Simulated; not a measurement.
# Ag9Fe9Te18, a composed functional: a self-consistent calculation at fixed positions

Program: an electronic-structure code (development build), plane waves with its own PAW datasets. The cell is a slab in vacuum. It was generated, and needn't be a real material.

## Input

Lengths are in Å, energies in eV and positions fractional. Keys for the starting density, mixing and convergence are left out.

```yaml
crystal:
  lattice:
    - [5.835339, 0.0, 0.0]
    - [0.404892, 7.701319, 0.0]
    - [0.0, 0.0, 29.272727]
  atoms:
    - { symbol: Ag, position: [0.994689, 0.78901, 0.090515] }
    - { symbol: Ag, position: [0.969034, 0.293806, 0.31587] }
    - { symbol: Ag, position: [0.940345, 0.781704, 0.545906] }
    - { symbol: Fe, position: [0.480509, 0.020892, 0.201896] }
    - { symbol: Fe, position: [0.468852, 0.536509, 0.426458] }
    - { symbol: Fe, position: [0.425633, 0.06537, 0.646155] }
    - { symbol: Fe, position: [0.477561, 0.29787, 0.093289] }
    - { symbol: Fe, position: [0.46685, 0.797138, 0.315973] }
    - { symbol: Fe, position: [0.445574, 0.301914, 0.540348] }
    - { symbol: Fe, position: [0.45835, 0.549893, 0.203273] }
    - { symbol: Fe, position: [0.477832, 0.039505, 0.425685] }
    - { symbol: Fe, position: [0.452867, 0.537992, 0.644855] }
    - { symbol: Te, position: [0.730973, 0.052819, 0.131319] }
    - { symbol: Te, position: [0.713004, 0.541196, 0.34848] }
    - { symbol: Te, position: [0.673763, 0.04961, 0.577219] }
    - { symbol: Te, position: [0.73042, 0.55788, 0.129397] }
    - { symbol: Te, position: [0.724755, 0.060399, 0.35271] }
    - { symbol: Te, position: [0.69835, 0.562173, 0.57577] }
    - { symbol: Te, position: [0.773157, 0.789258, 0.018664] }
    - { symbol: Te, position: [0.735408, 0.305458, 0.242945] }
    - { symbol: Te, position: [0.689295, 0.797863, 0.46436] }
    - { symbol: Te, position: [0.239978, 0.54365, 0.058614] }
    - { symbol: Te, position: [0.236834, 0.044064, 0.279559] }
    - { symbol: Te, position: [0.182003, 0.530826, 0.503644] }
    - { symbol: Te, position: [0.187945, 0.795948, 0.169697] }
    - { symbol: Te, position: [0.197381, 0.267788, 0.395301] }
    - { symbol: Te, position: [0.16759, 0.828647, 0.609024] }
    - { symbol: Te, position: [0.218745, 0.02115, 0.055306] }
    - { symbol: Te, position: [0.207997, 0.535162, 0.278914] }
    - { symbol: Te, position: [0.225283, 0.037045, 0.499789] }
    - { symbol: Ag, position: [0.21029, 0.299744, 0.163093] }
    - { symbol: Ag, position: [0.171431, 0.81059, 0.391651] }
    - { symbol: Ag, position: [0.154563, 0.307797, 0.615172] }
    - { symbol: Ag, position: [0.758531, 0.307587, 0.021066] }
    - { symbol: Ag, position: [0.741595, 0.805863, 0.236149] }
    - { symbol: Ag, position: [0.725335, 0.296859, 0.460285] }
kpoints:
  mp_grid: { grid: [3, 3, 1], shift: [0.5, 0.0, 0.0] }
magnetization:
  spin_polarized: false
scf:
  occupations: { method: fermi_dirac }
  lower_state_search: "off"
hamiltonian:
  pseudopotentials: { kind: paw }
  xc: { exchange: b88, correlation: lyp }
basis:
  ecutwfc: 420
```

## Result

- Free energy: -234769.8133 eV per cell, -6521.3837 eV per atom (its zero depends on the PAW datasets)
- Energy extrapolated to zero smearing: -234768.7724 eV per cell
- Valence electrons: 603
- k-points at the start of the run: 5
- Spin: not polarised

Electrons near each atom are the smooth valence density's integral over a sphere (radii in Å: Ag 1.40, Fe 1.40, Te 1.40). The spheres may overlap, only waves up to 11 Å⁻¹ are summed, and the values aren't ionic charges.

| Atom | Electrons |
|---|---|
| Ag 1 | 18.67 |
| Ag 2 | 18.57 |
| Ag 3 | 18.65 |
| Fe 4 | 15.55 |
| Fe 5 | 15.40 |
| Fe 6 | 15.32 |
| Fe 7 | 15.56 |
| Fe 8 | 15.49 |
| Fe 9 | 15.54 |
| Fe 10 | 15.49 |
| Fe 11 | 15.77 |
| Fe 12 | 15.18 |
| Te 13 | 14.13 |
| Te 14 | 14.17 |
| Te 15 | 14.18 |
| Te 16 | 14.08 |
| Te 17 | 14.13 |
| Te 18 | 14.23 |
| Te 19 | 14.05 |
| Te 20 | 14.12 |
| Te 21 | 14.14 |
| Te 22 | 14.13 |
| Te 23 | 14.15 |
| Te 24 | 14.14 |
| Te 25 | 14.16 |
| Te 26 | 14.13 |
| Te 27 | 14.24 |
| Te 28 | 14.05 |
| Te 29 | 14.10 |
| Te 30 | 14.07 |
| Ag 31 | 17.95 |
| Ag 32 | 17.91 |
| Ag 33 | 17.97 |
| Ag 34 | 17.83 |
| Ag 35 | 18.00 |
| Ag 36 | 17.97 |

Long-wave Fourier components of the smooth valence density, as the integral over the cell of the density times exp(-iG·r), in electrons:

| h k l | d, Å | Re | Im |
|---|---|---|---|
| 0 0 1 | 29.273 | -123 | -214 |
| 0 0 2 | 14.636 | 62.8 | -111 |
| 0 0 3 | 9.758 | 1.15 | 1.01 |
| 0 1 0 | 7.701 | -0.30 | -3.61 |
| 0 1 1 | 7.448 | -0.21 | 4.15 |
| 0 1 -1 | 7.448 | -8.05 | 9.05 |
| 0 0 4 | 7.318 | -39.0 | -51.7 |
| 0 1 2 | 6.815 | 1.05 | 5.19 |
| 0 1 -2 | 6.815 | -6.32 | -6.95 |
| 0 1 3 | 6.045 | -4.60 | -11.3 |
| 0 1 -3 | 6.045 | 5.84 | -6.71 |
| 0 0 5 | 5.854 | 35.1 | -42.0 |
| 1 0 0 | 5.827 | -49.0 | -14.3 |
| 1 0 1 | 5.715 | 40.3 | 34.2 |

This state isn't known to be the ground state. Spin polarisation was switched off, and a magnetic state may lie much lower.
